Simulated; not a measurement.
# BaSb2O6, PBE: a self-consistent calculation at fixed positions

Program: an electronic-structure code (development build), plane waves with its own PAW datasets. The cell is a slab in vacuum. It was generated, and needn't be a real material.

## Input

Lengths are in Å, energies in eV and positions fractional. Keys for the starting density, mixing and convergence are left out.

```yaml
crystal:
  lattice:
    - [5.527297, 0.0, 0.0]
    - [2.852249, -4.615102, 0.0]
    - [0.0, 0.0, 22.81212239]
  atoms:
    - { symbol: Ba, position: [0.98762, 0.050291, 0.58805511] }
    - { symbol: Sb, position: [0.328413, 0.355692, 0.46174123] }
    - { symbol: Sb, position: [0.652727, 0.706949, 0.46369202] }
    - { symbol: O, position: [0.617009, 0.391032, 0.41673575] }
    - { symbol: O, position: [0.365769, 0.023448, 0.41576092] }
    - { symbol: O, position: [0.012511, 0.612334, 0.41194489] }
    - { symbol: O, position: [0.658792, 0.020079, 0.50622665] }
    - { symbol: O, position: [0.402647, 0.624588, 0.50425673] }
    - { symbol: O, position: [0.987841, 0.389481, 0.50299654] }
kpoints:
  mp_grid: { grid: [4, 4, 1], shift: [0.5, 0.5, 0.0] }
magnetization:
  spin_polarized: false
scf:
  occupations: { method: fermi_dirac }
hamiltonian:
  pseudopotentials: { kind: paw }
  xc: pbe
basis:
  ecutwfc: 420
```

## Result

- Free energy: -22318.5433 eV per cell, -2479.8381 eV per atom (its zero depends on the PAW datasets)
- Energy extrapolated to zero smearing: -22318.4686 eV per cell
- Valence electrons: 76
- k-points at the start of the run: 8
- Spin: not polarised

Electrons near each atom are the smooth valence density's integral over a sphere (radii in Å: Ba 1.40, Sb 1.40, O 0.95). The spheres may overlap, only waves up to 11 Å⁻¹ are summed, and the values aren't ionic charges.

| Atom | Electrons |
|---|---|
| Ba 1 | 7.30 |
| Sb 2 | 13.97 |
| Sb 3 | 13.96 |
| O 4 | 5.61 |
| O 5 | 5.68 |
| O 6 | 5.64 |
| O 7 | 5.73 |
| O 8 | 5.81 |
| O 9 | 5.75 |

Long-wave Fourier components of the smooth valence density, as its integral over the cell times exp(-iG·r), in electrons:

| h k l | d, Å | Re | Im |
|---|---|---|---|
| 0 0 1 | 22.812 | -70.4 | -10.7 |
| 0 0 2 | 11.406 | 55.6 | 19.7 |
| 0 0 3 | 7.604 | -36.4 | -25.2 |
| 0 0 4 | 5.703 | 18.2 | 26.3 |
| 1 1 0 | 4.782 | -9.37 | 0.47 |
| 1 0 0 | 4.702 | -10.0 | 0.81 |
| 1 1 1 | 4.680 | 10.7 | 6.55 |
| 1 1 -1 | 4.680 | 8.22 | -7.65 |
| 0 1 0 | 4.615 | -9.85 | -0.90 |
| 1 0 1 | 4.605 | 9.25 | 5.70 |
| 1 0 -1 | 4.605 | 11.4 | -7.50 |
| 0 0 5 | 4.562 | -5.01 | -23.2 |
| 0 1 1 | 4.524 | 10.9 | 7.32 |
| 0 1 -1 | 4.524 | 8.94 | -6.12 |

This state isn't known to be the ground state.
